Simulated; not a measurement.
# Cl6, r2SCAN: a self-consistent calculation at fixed positions

Program: an electronic-structure code (development build), plane waves with its own PAW datasets. The cell is a known structure type with other elements put in, then strained and with its atoms displaced. It was generated, and needn't be a real material.

## Input

Lengths are in Å, energies in eV and positions fractional. Keys for the starting density, mixing and convergence are left out.

```yaml
crystal:
  lattice:
    - [-0.099237, -0.04469, 5.825757]
    - [5.735036, -0.00205, -0.100338]
    - [2.915235, 5.318257, -3.004972]
  atoms:
    - { symbol: Cl, position: [0.160027, 0.118065, 0.205491] }
    - { symbol: Cl, position: [0.889091, 0.921952, 0.765232] }
    - { symbol: Cl, position: [0.385272, 0.316154, 0.761963] }
    - { symbol: Cl, position: [0.590854, 0.628979, 0.255525] }
    - { symbol: Cl, position: [0.239362, 0.04067, 0.993984] }
    - { symbol: Cl, position: [0.756284, 0.004782, 0.000968] }
kpoints:
  mp_grid: { grid: [4, 4, 4], shift: [0.0, 0.5, 0.0] }
magnetization:
  spin_polarized: false
scf:
  occupations: { method: fermi_dirac }
  lower_state_search: "off"
hamiltonian:
  pseudopotentials: { kind: paw }
  xc: r2scan
basis:
  ecutwfc: 500
```

## Result

- Free energy: -6493.3586 eV per cell, -1082.2264 eV per atom (its zero depends on the PAW datasets)
- Energy extrapolated to zero smearing: -6493.2502 eV per cell
- Valence electrons: 42
- k-points at the start of the run: 32
- Spin: not polarised

Electrons near each atom are the smooth valence density's integral over a sphere (radii in Å: Cl 1.28). The spheres may overlap, only waves up to 11 Å⁻¹ are summed, and the values aren't ionic charges.

| Atom | Electrons |
|---|---|
| Cl 1 | 6.37 |
| Cl 2 | 6.18 |
| Cl 3 | 6.20 |
| Cl 4 | 6.11 |
| Cl 5 | 6.58 |
| Cl 6 | 6.26 |

Long-wave Fourier components of the smooth valence density, as its integral over the cell times exp(-iG·r), in electrons:

| h k l | d, Å | Re | Im |
|---|---|---|---|
| 0 0 1 | 5.296 | 13.1 | 0.32 |
| 1 0 -1 | 5.136 | 2.65 | -3.29 |
| 1 0 0 | 5.069 | -1.17 | -1.36 |
| 0 1 0 | 5.044 | 13.0 | -3.43 |
| 0 1 1 | 5.039 | 14.9 | 0.05 |
| 1 -1 -1 | 4.157 | 2.25 | 0.07 |
| 1 1 0 | 4.016 | -0.06 | -0.25 |
| 1 -1 -2 | 3.287 | -12.6 | 1.40 |
| 1 -1 0 | 3.254 | 15.7 | -0.51 |
| 1 1 -1 | 3.218 | 13.5 | -0.25 |
| 1 1 1 | 3.183 | -14.5 | 0.06 |
| 1 0 -2 | 3.040 | 3.25 | 1.79 |
| 0 1 -1 | 3.008 | 5.54 | -3.53 |
| 0 1 2 | 3.005 | 3.93 | -1.01 |

This state isn't known to be the ground state.
